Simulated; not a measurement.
# In, r2SCAN: a self-consistent calculation at fixed positions

Program: an electronic-structure code (development build), plane waves with its own PAW datasets. The system is an isolated atom, molecule or cluster in a periodic box.

## Input

Lengths are in Å, energies in eV and positions fractional. Keys for the starting density, mixing and convergence are left out.

```yaml
crystal:
  lattice:
    - [9.633196, 0.0, 0.0]
    - [0.0, 8.500409, 0.0]
    - [0.0, 0.0, 9.152231]
  atoms:
    - { symbol: In, position: [0.5748, 0.938125, 0.831636] }
kpoints:
  mp_grid: { grid: [1, 1, 1], shift: [0.0, 0.0, 0.0] }
magnetization:
  spin_polarized: false
scf:
  occupations: { method: methfessel_paxton, width: 0.2326 }
  lower_state_search: "off"
hamiltonian:
  pseudopotentials: { kind: paw }
  xc: r2scan
basis:
  ecutwfc: 500
```

## Result

- Free energy: -5609.0168 eV per cell, -5609.0168 eV per atom (its zero depends on the PAW datasets)
- Energy extrapolated to zero smearing: -5608.9990 eV per cell
- Valence electrons: 13
- k-points at the start of the run: 1
- Spin: not polarised

Electrons near each atom are the smooth valence density's integral over a sphere (radii in Å: In 1.40). The spheres may overlap, only waves up to 11 Å⁻¹ are summed, and the values aren't ionic charges.

| Atom | Electrons |
|---|---|
| In 1 | 11.23 |

Long-wave Fourier components of the smooth valence density, as its integral over the cell times exp(-iG·r), in electrons:

| h k l | d, Å | Re | Im |
|---|---|---|---|
| 1 0 0 | 9.633 | -10.7 | 5.45 |
| 0 0 1 | 9.152 | 5.88 | 10.5 |
| 0 1 0 | 8.500 | 11.1 | 4.56 |
| 1 0 1 | 6.635 | -9.32 | -6.21 |
| 1 0 -1 | 6.635 | -0.48 | 11.2 |
| 1 1 0 | 6.374 | -11.2 | 0.91 |
| 1 -1 0 | 6.374 | -7.33 | 8.50 |
| 0 1 1 | 6.228 | 1.38 | 11.1 |
| 0 1 -1 | 6.228 | 8.77 | -6.93 |
| 1 1 1 | 5.230 | -5.88 | -8.69 |
| 1 1 -1 | 5.230 | -4.39 | 9.53 |
| 1 -1 1 | 5.230 | -10.3 | -2.08 |
| 1 -1 -1 | 5.230 | 3.56 | 9.87 |
| 2 0 0 | 4.817 | 5.87 | -8.04 |

This state isn't known to be the ground state.
